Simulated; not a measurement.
# AgRb2F6Mo, PBE: a self-consistent calculation at fixed positions

Program: an electronic-structure code (development build), plane waves with its own PAW datasets. The cell is a known structure type with other elements put in, then strained and with its atoms displaced. It was generated, and needn't be a real material.

## Input

Lengths are in Å, energies in eV and positions fractional. Keys for the starting density, mixing and convergence are left out.

```yaml
crystal:
  lattice:
    - [0.018021, 4.585704, 4.415095]
    - [4.498782, 0.083385, 4.349731]
    - [4.543444, 4.565002, 0.038723]
  atoms:
    - { symbol: Ag, position: [0.490957, 0.499484, 0.496903] }
    - { symbol: Rb, position: [0.243124, 0.235583, 0.265916] }
    - { symbol: Rb, position: [0.742265, 0.720796, 0.76165] }
    - { symbol: F, position: [0.786826, 0.221712, 0.212846] }
    - { symbol: F, position: [0.23848, 0.766888, 0.211666] }
    - { symbol: F, position: [0.224587, 0.767811, 0.784772] }
    - { symbol: F, position: [0.777101, 0.20055, 0.790458] }
    - { symbol: F, position: [0.189319, 0.238353, 0.771402] }
    - { symbol: F, position: [0.789845, 0.791518, 0.221227] }
    - { symbol: Mo, position: [0.022008, 0.99914, 0.003319] }
kpoints:
  mp_grid: { grid: [4, 4, 4], shift: [0.0, 0.5, 0.0] }
magnetization:
  spin_polarized: false
scf:
  occupations: { method: fermi_dirac }
  lower_state_search: "off"
hamiltonian:
  pseudopotentials: { kind: paw }
  xc: pbe
basis:
  ecutwfc: 420
```

## Result

- Free energy: -23934.9494 eV per cell, -2393.4949 eV per atom (its zero depends on the PAW datasets)
- Energy extrapolated to zero smearing: -23934.7413 eV per cell
- Valence electrons: 93
- k-points at the start of the run: 32
- Spin: not polarised

Electrons near each atom are the smooth valence density's integral over a sphere (radii in Å: Ag 1.40, Rb 1.40, F 0.96, Mo 1.40). The spheres may overlap, only waves up to 11 Å⁻¹ are summed, and the values aren't ionic charges.

| Atom | Electrons |
|---|---|
| Ag 1 | 17.84 |
| Rb 2 | 7.45 |
| Rb 3 | 7.45 |
| F 4 | 6.73 |
| F 5 | 6.74 |
| F 6 | 6.71 |
| F 7 | 6.69 |
| F 8 | 6.81 |
| F 9 | 6.74 |
| Mo 10 | 13.63 |

Long-wave Fourier components of the smooth valence density, as its integral over the cell times exp(-iG·r), in electrons:

| h k l | d, Å | Re | Im |
|---|---|---|---|
| 1 1 1 | 5.212 | 3.91 | -2.67 |
| 1 0 0 | 5.186 | 2.68 | -2.23 |
| 0 0 1 | 5.151 | 2.64 | -0.46 |
| 0 1 0 | 5.084 | 0.75 | 0.07 |
| 1 0 1 | 4.532 | 26.9 | 1.47 |
| 0 1 1 | 4.512 | 27.2 | -0.57 |
| 1 1 0 | 4.362 | 27.9 | -1.61 |
| 1 1 2 | 3.220 | 20.5 | -0.36 |
| 2 1 1 | 3.180 | 21.1 | -0.14 |
| 1 -1 0 | 3.175 | 19.8 | 2.86 |
| 1 0 -1 | 3.146 | 20.7 | 0.28 |
| 1 2 1 | 3.126 | 20.0 | 4.18 |
| 0 1 -1 | 3.107 | 20.1 | 2.36 |
| 2 1 2 | 2.749 | -4.04 | -3.66 |

This state isn't known to be the ground state.
